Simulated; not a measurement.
# CY2, a composed functional: a self-consistent calculation at fixed positions

Program: an electronic-structure code (development build), plane waves with its own PAW datasets. The cell is a slab in vacuum. It was generated, and needn't be a real material.

## Input

Lengths are in Å, energies in eV and positions fractional. Keys for the starting density, mixing and convergence are left out.

```yaml
crystal:
  lattice:
    - [6.32756, 0.0, 0.0]
    - [-1.004925, 3.482087, 0.0]
    - [0.0, 0.0, 19.39283691]
  atoms:
    - { symbol: C, position: [0.986468, 0.069572, 0.43830617] }
    - { symbol: "Y", position: [0.736773, 0.449994, 0.47842894] }
    - { symbol: "Y", position: [0.148186, 0.136259, 0.56169383] }
kpoints:
  mp_grid: { grid: [3, 5, 1], shift: [0.5, 0.0, 0.0] }
magnetization:
  spin_polarized: false
scf:
  occupations: { method: fermi_dirac }
hamiltonian:
  pseudopotentials: { kind: paw }
  xc:
    exchange: { pbe: { weight: 1.0, kappa: 1.158, mu: 0.1498 } }
    correlation: { pbesol: 1.0 }
efield:
  axis: 3
  dipole_correction: true
  amplitude: -0.283
basis:
  ecutwfc: 420
```

## Result

- Free energy: -7872.0757 eV per cell, -2624.0252 eV per atom (its zero depends on the PAW datasets)
- Energy extrapolated to zero smearing: -7871.9872 eV per cell
- Valence electrons: 26
- k-points at the start of the run: 8
- Spin: not polarised

Electrons near each atom are the smooth valence density's integral over a sphere (radii in Å: C 1.06, Y 1.40). The spheres may overlap, only waves up to 11 Å⁻¹ are summed, and the values aren't ionic charges.

| Atom | Electrons |
|---|---|
| C 1 | 3.28 |
| Y 2 | 8.82 |
| Y 3 | 8.79 |

Long-wave Fourier components of the smooth valence density, as its integral over the cell times exp(-iG·r), in electrons:

| h k l | d, Å | Re | Im |
|---|---|---|---|
| 0 0 1 | 19.393 | -24.2 | 1.10 |
| 0 0 2 | 9.696 | 19.5 | -1.64 |
| 0 0 3 | 6.464 | -13.3 | 1.42 |
| 1 0 0 | 6.079 | 8.34 | 2.04 |
| 1 0 1 | 5.801 | -3.83 | -1.85 |
| 1 0 -1 | 5.801 | -11.3 | -2.93 |
| 1 0 2 | 5.151 | -1.27 | 2.35 |
| 1 0 -2 | 5.151 | 12.1 | 4.27 |
| 0 0 4 | 4.848 | 7.08 | -0.59 |
| 1 0 3 | 4.429 | 5.86 | -3.29 |
| 1 0 -3 | 4.429 | -11.1 | -5.67 |
| 0 0 5 | 3.879 | -1.92 | -0.60 |
| 1 0 4 | 3.791 | -9.10 | 4.29 |
| 1 0 -4 | 3.791 | 8.67 | 6.77 |

This state isn't known to be the ground state.
